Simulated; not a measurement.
# Ge8Au7Y8, a composed functional: a self-consistent calculation at fixed positions

Program: an electronic-structure code (development build), plane waves with its own PAW datasets. The cell is a crystal's, with a point defect. It was generated, and needn't be a real material.

## Input

Lengths are in Å, energies in eV and positions fractional. Keys for the starting density, mixing and convergence are left out.

```yaml
crystal:
  lattice:
    - [2.178757, 3.848859, -7.305636]
    - [-4.454466, 7.731994, -0.011338]
    - [2.267361, 3.878316, 7.347761]
  atoms:
    - { symbol: Ge, position: [0.276135, 0.159707, 0.086004] }
    - { symbol: Ge, position: [0.243449, 0.680991, 0.073777] }
    - { symbol: Ge, position: [0.762524, 0.174343, 0.56033] }
    - { symbol: Ge, position: [0.759179, 0.656738, 0.590043] }
    - { symbol: Ge, position: [0.173901, 0.337543, 0.476195] }
    - { symbol: Ge, position: [0.190952, 0.82628, 0.491163] }
    - { symbol: Ge, position: [0.688113, 0.336509, 0.995349] }
    - { symbol: Ge, position: [0.699516, 0.826313, 0.998411] }
    - { symbol: Au, position: [0.030158, 0.184048, 0.270626] }
    - { symbol: Au, position: [0.034309, 0.67283, 0.257932] }
    - { symbol: Au, position: [0.550309, 0.675317, 0.780834] }
    - { symbol: Au, position: [0.469969, 0.31106, 0.221177] }
    - { symbol: Au, position: [0.442123, 0.836261, 0.190303] }
    - { symbol: Au, position: [0.974924, 0.328667, 0.706746] }
    - { symbol: Au, position: [0.94103, 0.821895, 0.698606] }
    - { symbol: "Y", position: [0.44645, 0.009434, 0.513643] }
    - { symbol: "Y", position: [0.475607, 0.525323, 0.513219] }
    - { symbol: "Y", position: [0.963965, 0.012788, 0.00259] }
    - { symbol: "Y", position: [0.973527, 0.502742, 0.004919] }
    - { symbol: "Y", position: [0.22961, 0.001984, 0.753868] }
    - { symbol: "Y", position: [0.248525, 0.485664, 0.780794] }
    - { symbol: "Y", position: [0.691481, 0.013577, 0.248463] }
    - { symbol: "Y", position: [0.75069, 0.505159, 0.261559] }
kpoints:
  mp_grid: { grid: [3, 3, 3], shift: [0.0, 0.0, 0.5] }
magnetization:
  spin_polarized: false
scf:
  occupations: { method: gaussian, width: 0.0216 }
  lower_state_search: "off"
hamiltonian:
  pseudopotentials: { kind: paw }
  xc: { exchange: r2scan, correlation: pbesol }
basis:
  ecutwfc: 500
```

## Result

- Free energy: -157658.3411 eV per cell, -6854.7105 eV per atom (its zero depends on the PAW datasets)
- Energy extrapolated to zero smearing: -157658.3394 eV per cell
- Valence electrons: 333
- k-points at the start of the run: 14
- Spin: not polarised

Electrons near each atom are the smooth valence density's integral over a sphere (radii in Å: Ge 1.40, Au 1.40, Y 1.40). The spheres may overlap, only waves up to 11 Å⁻¹ are summed, and the values aren't ionic charges.

| Atom | Electrons |
|---|---|
| Ge 1 | 13.25 |
| Ge 2 | 13.10 |
| Ge 3 | 13.12 |
| Ge 4 | 13.19 |
| Ge 5 | 13.10 |
| Ge 6 | 13.08 |
| Ge 7 | 13.18 |
| Ge 8 | 13.22 |
| Au 9 | 18.12 |
| Au 10 | 18.12 |
| Au 11 | 18.14 |
| Au 12 | 18.08 |
| Au 13 | 18.06 |
| Au 14 | 18.06 |
| Au 15 | 18.00 |
| Y 16 | 8.85 |
| Y 17 | 8.83 |
| Y 18 | 8.80 |
| Y 19 | 8.92 |
| Y 20 | 8.79 |
| Y 21 | 8.77 |
| Y 22 | 8.85 |
| Y 23 | 8.82 |

Long-wave Fourier components of the smooth valence density, as its integral over the cell times exp(-iG·r), in electrons:

| h k l | d, Å | Re | Im |
|---|---|---|---|
| 0 1 0 | 7.717 | -8.40 | 14.0 |
| 1 0 -1 | 7.326 | 8.69 | -12.7 |
| 0 0 1 | 6.858 | 0.91 | -19.3 |
| 0 1 1 | 6.848 | -19.2 | -4.13 |
| 1 1 0 | 6.825 | -4.19 | -20.3 |
| 1 0 0 | 6.788 | 17.5 | -2.43 |
| 1 1 -1 | 5.336 | -18.7 | -1.75 |
| 1 -1 -1 | 5.291 | 15.4 | -22.8 |
| 1 1 1 | 4.457 | 15.1 | 2.93 |
| 0 1 -1 | 4.272 | 17.8 | 15.6 |
| 1 2 0 | 4.271 | -9.03 | -6.60 |
| 0 2 1 | 4.265 | -11.8 | 14.9 |
| 1 -1 0 | 4.244 | 2.96 | 5.31 |
| 1 0 -2 | 4.149 | -14.7 | 1.07 |

This state isn't known to be the ground state.
